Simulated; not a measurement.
# B2Te8K2Si, a composed functional: a self-consistent calculation at fixed positions

Program: an electronic-structure code (development build), plane waves with its own PAW datasets. The cell is a crystal's, with a point defect. It was generated, and needn't be a real material.

## Input

Lengths are in Å, energies in eV and positions fractional. Keys for the starting density, mixing and convergence are left out.

```yaml
crystal:
  lattice:
    - [6.702753, 0.017585, -0.022242]
    - [0.017585, 6.673536, -0.018166]
    - [-0.028113, -0.022962, 8.397334]
  atoms:
    - { symbol: B, position: [0.232163, 0.259205, 0.503373] }
    - { symbol: B, position: [0.745892, 0.766132, 0.485176] }
    - { symbol: Te, position: [0.580381, 0.084659, 0.273968] }
    - { symbol: Te, position: [0.377607, 0.642533, 0.283844] }
    - { symbol: Te, position: [0.941399, 0.409531, 0.272115] }
    - { symbol: Te, position: [0.074128, 0.903377, 0.250862] }
    - { symbol: Te, position: [0.618276, 0.383559, 0.72602] }
    - { symbol: Te, position: [0.402269, 0.884358, 0.692486] }
    - { symbol: Te, position: [0.884979, 0.084127, 0.711802] }
    - { symbol: Te, position: [0.095489, 0.638802, 0.728176] }
    - { symbol: K, position: [0.240998, 0.24269, 0.993521] }
    - { symbol: K, position: [0.743916, 0.755678, 0.003768] }
    - { symbol: Si, position: [0.743379, 0.210233, 0.954742] }
kpoints:
  mp_grid: { grid: [3, 3, 2], shift: [0.0, 0.0, 0.0] }
magnetization:
  spin_polarized: false
scf:
  occupations: { method: fermi_dirac }
  lower_state_search: "off"
hamiltonian:
  pseudopotentials: { kind: paw }
  xc: { exchange: r2scan, correlation: pbesol }
basis:
  ecutwfc: 500
```

## Result

- Free energy: -60074.1534 eV per cell, -4621.0887 eV per atom (its zero depends on the PAW datasets)
- Energy extrapolated to zero smearing: -60074.0654 eV per cell
- Valence electrons: 156
- k-points at the start of the run: 10
- Spin: not polarised

Electrons near each atom are the smooth valence density's integral over a sphere (radii in Å: B 1.15, Te 1.40, K 1.40, Si 1.40). The spheres may overlap, only waves up to 11 Å⁻¹ are summed, and the values aren't ionic charges.

| Atom | Electrons |
|---|---|
| B 1 | 1.91 |
| B 2 | 1.96 |
| Te 3 | 13.97 |
| Te 4 | 14.04 |
| Te 5 | 13.95 |
| Te 6 | 14.08 |
| Te 7 | 14.21 |
| Te 8 | 14.08 |
| Te 9 | 14.19 |
| Te 10 | 14.09 |
| K 11 | 7.89 |
| K 12 | 7.92 |
| Si 13 | 3.35 |

Long-wave Fourier components of the smooth valence density, as its integral over the cell times exp(-iG·r), in electrons:

| h k l | d, Å | Re | Im |
|---|---|---|---|
| 0 0 1 | 8.397 | -6.25 | -0.20 |
| 1 0 0 | 6.703 | 3.85 | 1.51 |
| 0 1 0 | 6.673 | 7.67 | 5.11 |
| 1 0 -1 | 5.255 | 9.80 | 5.74 |
| 0 1 -1 | 5.238 | -3.11 | -3.48 |
| 1 0 1 | 5.221 | -3.33 | 0.50 |
| 0 1 1 | 5.211 | 1.33 | -4.82 |
| 1 1 0 | 4.742 | 16.3 | 3.42 |
| 1 -1 0 | 4.717 | -24.1 | 2.70 |
| 0 0 2 | 4.199 | -69.1 | -6.67 |
| 1 1 -1 | 4.144 | -8.98 | -7.45 |
| 1 -1 -1 | 4.114 | 9.65 | -3.50 |
| 1 1 1 | 4.114 | -13.4 | 11.2 |
| 1 -1 1 | 4.111 | 20.9 | -2.82 |

This state isn't known to be the ground state.
